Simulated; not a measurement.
# Sr2RuO3, BLYP: a self-consistent calculation at fixed positions

Program: an electronic-structure code (development build), plane waves with its own PAW datasets. The cell is a crystal's, with a point defect. It was generated, and needn't be a real material.

## Input

Lengths are in Å, energies in eV and positions fractional. Keys for the starting density, mixing and convergence are left out.

```yaml
crystal:
  lattice:
    - [-0.006124, 3.718005, -0.028305]
    - [3.745554, -0.006124, -0.046334]
    - [1.946028, 1.90256, -6.293385]
  atoms:
    - { symbol: Sr, position: [0.209031, 0.115451, 0.724905] }
    - { symbol: Sr, position: [0.82847, 0.817932, 0.278702] }
    - { symbol: Ru, position: [0.498447, 0.4635, 0.004462] }
    - { symbol: O, position: [0.445893, 0.015029, 0.002385] }
    - { symbol: O, position: [0.350526, 0.370871, 0.297393] }
    - { symbol: O, position: [0.733867, 0.667973, 0.673312] }
kpoints:
  mp_grid: { grid: [5, 5, 3], shift: [0.5, 0.0, 0.0] }
magnetization:
  spin_polarized: false
scf:
  occupations: { method: fermi_dirac }
  lower_state_search: "off"
hamiltonian:
  pseudopotentials: { kind: paw }
  xc: blyp
total_charge: 2
basis:
  ecutwfc: 420
```

## Result

- Free energy: -14740.9583 eV per cell, -2456.8264 eV per atom (its zero depends on the PAW datasets)
- Energy extrapolated to zero smearing: -14740.8699 eV per cell
- Valence electrons: 52
- k-points at the start of the run: 38
- Spin: not polarised

Electrons near each atom are the smooth valence density's integral over a sphere (radii in Å: Sr 1.40, Ru 1.40, O 0.95). The spheres may overlap, only waves up to 11 Å⁻¹ are summed, and the values aren't ionic charges.

| Atom | Electrons |
|---|---|
| Sr 1 | 8.06 |
| Sr 2 | 8.05 |
| Ru 3 | 15.88 |
| O 4 | 5.87 |
| O 5 | 5.61 |
| O 6 | 5.50 |

Long-wave Fourier components of the smooth valence density, as its integral over the cell times exp(-iG·r), in electrons:

| h k l | d, Å | Re | Im |
|---|---|---|---|
| 0 0 1 | 6.254 | 12.5 | -0.78 |
| 0 1 1 | 3.612 | -3.29 | -1.06 |
| 1 0 1 | 3.578 | -12.8 | -1.39 |
| 0 1 0 | 3.563 | -5.02 | -0.81 |
| 1 0 0 | 3.549 | -14.5 | -1.26 |
| 0 0 2 | 3.127 | -1.34 | -1.73 |
| 0 1 2 | 2.821 | -3.27 | -2.92 |
| 1 0 2 | 2.796 | -10.5 | -0.76 |
| 1 0 -1 | 2.754 | -12.9 | -3.87 |
| 0 1 -1 | 2.752 | -3.70 | -5.98 |
| 1 -1 0 | 2.643 | 19.4 | -7.09 |
| 1 1 1 | 2.634 | 19.1 | -0.93 |
| 1 1 2 | 2.452 | 3.73 | 1.03 |
| 1 -1 -1 | 2.440 | -3.29 | -1.13 |

This state isn't known to be the ground state.
